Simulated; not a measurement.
# Cs2Ag6Se4, a composed functional: a self-consistent calculation at fixed positions

Program: an electronic-structure code (development build), plane waves with its own PAW datasets. The cell is strained, with displaced atoms. It was generated, and needn't be a real material.

## Input

Lengths are in Å, energies in eV and positions fractional. Keys for the starting density, mixing and convergence are left out.

```yaml
crystal:
  lattice:
    - [-0.025483, 4.286764, -0.062174]
    - [8.442275, -2.191416, 0.137481]
    - [3.41512, 0.0975, -8.385471]
  atoms:
    - { symbol: Cs, position: [0.083052, 0.239281, 0.94581] }
    - { symbol: Cs, position: [0.794174, 0.752303, 0.04507] }
    - { symbol: Ag, position: [0.595763, 0.208929, 0.354445] }
    - { symbol: Ag, position: [0.430387, 0.815741, 0.618774] }
    - { symbol: Se, position: [0.581714, 0.025169, 0.764764] }
    - { symbol: Se, position: [0.42473, 0.929508, 0.19397] }
    - { symbol: Ag, position: [0.062024, 0.15339, 0.645125] }
    - { symbol: Ag, position: [0.921297, 0.859626, 0.405778] }
    - { symbol: Se, position: [0.188614, 0.360019, 0.335235] }
    - { symbol: Se, position: [0.878745, 0.621168, 0.663452] }
    - { symbol: Ag, position: [0.721244, 0.362545, 0.537005] }
    - { symbol: Ag, position: [0.338765, 0.627553, 0.444089] }
kpoints:
  mp_grid: { grid: [5, 3, 2], shift: [0.5, 0.5, 0.5] }
magnetization:
  spin_polarized: false
scf:
  occupations: { method: gaussian, width: 0.1182 }
  lower_state_search: "off"
hamiltonian:
  pseudopotentials: { kind: paw }
  xc:
    exchange: { pbe: { weight: 1.0, kappa: 1.164, mu: 0.2101 } }
    correlation: pbe
basis:
  ecutwfc: 420
```

## Result

- Free energy: -78732.9688 eV per cell, -6561.0807 eV per atom (its zero depends on the PAW datasets)
- Energy extrapolated to zero smearing: -78732.9688 eV per cell
- Valence electrons: 196
- k-points at the start of the run: 15
- Spin: not polarised

Electrons near each atom are the smooth valence density's integral over a sphere (radii in Å: Cs 1.40, Ag 1.40, Se 1.40). The spheres may overlap, only waves up to 11 Å⁻¹ are summed, and the values aren't ionic charges.

| Atom | Electrons |
|---|---|
| Cs 1 | 6.72 |
| Cs 2 | 6.76 |
| Ag 3 | 18.21 |
| Ag 4 | 18.21 |
| Se 5 | 15.47 |
| Se 6 | 15.04 |
| Ag 7 | 18.47 |
| Ag 8 | 18.15 |
| Se 9 | 15.18 |
| Se 10 | 15.12 |
| Ag 11 | 18.20 |
| Ag 12 | 18.11 |

Long-wave Fourier components of the smooth valence density, as the integral over the cell of the density times exp(-iG·r), in electrons:

| h k l | d, Å | Re | Im |
|---|---|---|---|
| 0 0 1 | 8.425 | -78.6 | 1.28 |
| 0 1 0 | 7.846 | 17.9 | 0.44 |
| 0 1 1 | 7.204 | 12.4 | 5.51 |
| 0 1 -1 | 4.915 | 19.1 | -5.12 |
| 0 1 2 | 4.452 | -9.51 | 1.03 |
| 0 0 2 | 4.213 | -2.66 | -3.82 |
| 0 2 1 | 4.191 | 52.8 | 2.63 |
| 1 -1 0 | 4.157 | -21.5 | 11.0 |
| 1 0 0 | 4.112 | -12.7 | 5.30 |
| 0 2 0 | 3.923 | -24.5 | 9.23 |
| 1 0 1 | 3.888 | -14.6 | 7.32 |
| 1 -1 -1 | 3.835 | 8.82 | 3.02 |
| 1 -1 1 | 3.629 | 4.32 | -3.70 |
| 0 2 2 | 3.602 | -29.8 | 3.92 |

This state isn't known to be the ground state.
